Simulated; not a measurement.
# Ge2Cl6Rb2, HSE06: a self-consistent calculation at fixed positions

Program: an electronic-structure code (development build), plane waves with its own PAW datasets. The cell is strained, with displaced atoms. It was generated, and needn't be a real material.

## Input

Lengths are in Å, energies in eV and positions fractional. Keys for the starting density, mixing and convergence are left out.

```yaml
crystal:
  lattice:
    - [7.976278, -0.064934, 0.02093]
    - [-0.056423, 7.087865, 0.04271]
    - [-1.614772, 0.047512, 5.438237]
  atoms:
    - { symbol: Ge, position: [0.098296, 0.211334, 0.081875] }
    - { symbol: Ge, position: [0.869451, 0.773904, 0.928069] }
    - { symbol: Cl, position: [0.110648, 0.209976, 0.673988] }
    - { symbol: Cl, position: [0.872722, 0.765083, 0.330148] }
    - { symbol: Cl, position: [0.320618, 0.008648, 0.161687] }
    - { symbol: Cl, position: [0.672627, 0.53862, 0.79852] }
    - { symbol: Cl, position: [0.682793, 0.99183, 0.782736] }
    - { symbol: Cl, position: [0.277757, 0.474992, 0.211234] }
    - { symbol: Rb, position: [0.709958, 0.218345, 0.315044] }
    - { symbol: Rb, position: [0.292591, 0.783894, 0.634141] }
kpoints:
  mp_grid: { grid: [1, 2, 2], shift: [0, 0, 0] }
magnetization:
  spin_polarized: false
scf:
  occupations: { method: fermi_dirac, width: 0.0518 }
hamiltonian:
  pseudopotentials: { kind: paw }
  xc: hse06
basis:
  ecutwfc: 420
```

## Result

The hybrid ran on the mesh above. Its free energy and density were then corrected to a 3×3×4 mesh, by adding the change that a PBE run showed between the two meshes.

- Free energy: -21625.1216 eV per cell, -2162.5122 eV per atom (its zero depends on the PAW datasets)
- Valence electrons: 88
- k-points at the start of the run: 4
- Spin: not polarised

Electrons near each atom are the smooth valence density's integral over a sphere (radii in Å: Ge 1.40, Cl 1.28, Rb 1.40). The spheres may overlap, only waves up to 11 Å⁻¹ are summed, and the values aren't ionic charges.

| Atom | Electrons |
|---|---|
| Ge 1 | 12.80 |
| Ge 2 | 13.04 |
| Cl 3 | 6.25 |
| Cl 4 | 6.26 |
| Cl 5 | 6.30 |
| Cl 6 | 6.27 |
| Cl 7 | 6.34 |
| Cl 8 | 6.24 |
| Rb 9 | 7.45 |
| Rb 10 | 7.46 |

Long-wave Fourier components of the smooth valence density, as its integral over the cell times exp(-iG·r), in electrons:

| h k l | d, Å | Re | Im |
|---|---|---|---|
| 1 0 0 | 7.652 | 15.4 | 1.86 |
| 0 1 0 | 7.087 | 10.4 | 0.93 |
| 0 0 1 | 5.442 | 16.0 | -1.08 |
| 1 -1 0 | 5.231 | 16.1 | 1.95 |
| 1 0 -1 | 5.178 | 20.2 | 4.12 |
| 1 1 0 | 5.169 | -9.69 | -2.42 |
| 0 1 1 | 4.342 | -10.7 | -0.30 |
| 0 1 -1 | 4.291 | 16.2 | -1.89 |
| 1 -1 -1 | 4.221 | 17.8 | -3.30 |
| 1 1 -1 | 4.142 | -17.9 | -1.53 |
| 1 0 1 | 3.941 | 1.94 | -0.46 |
| 2 0 0 | 3.826 | -18.6 | -1.25 |
| 2 0 -1 | 3.652 | -2.06 | -0.48 |
| 0 2 0 | 3.543 | -19.8 | -3.63 |

This state isn't known to be the ground state.
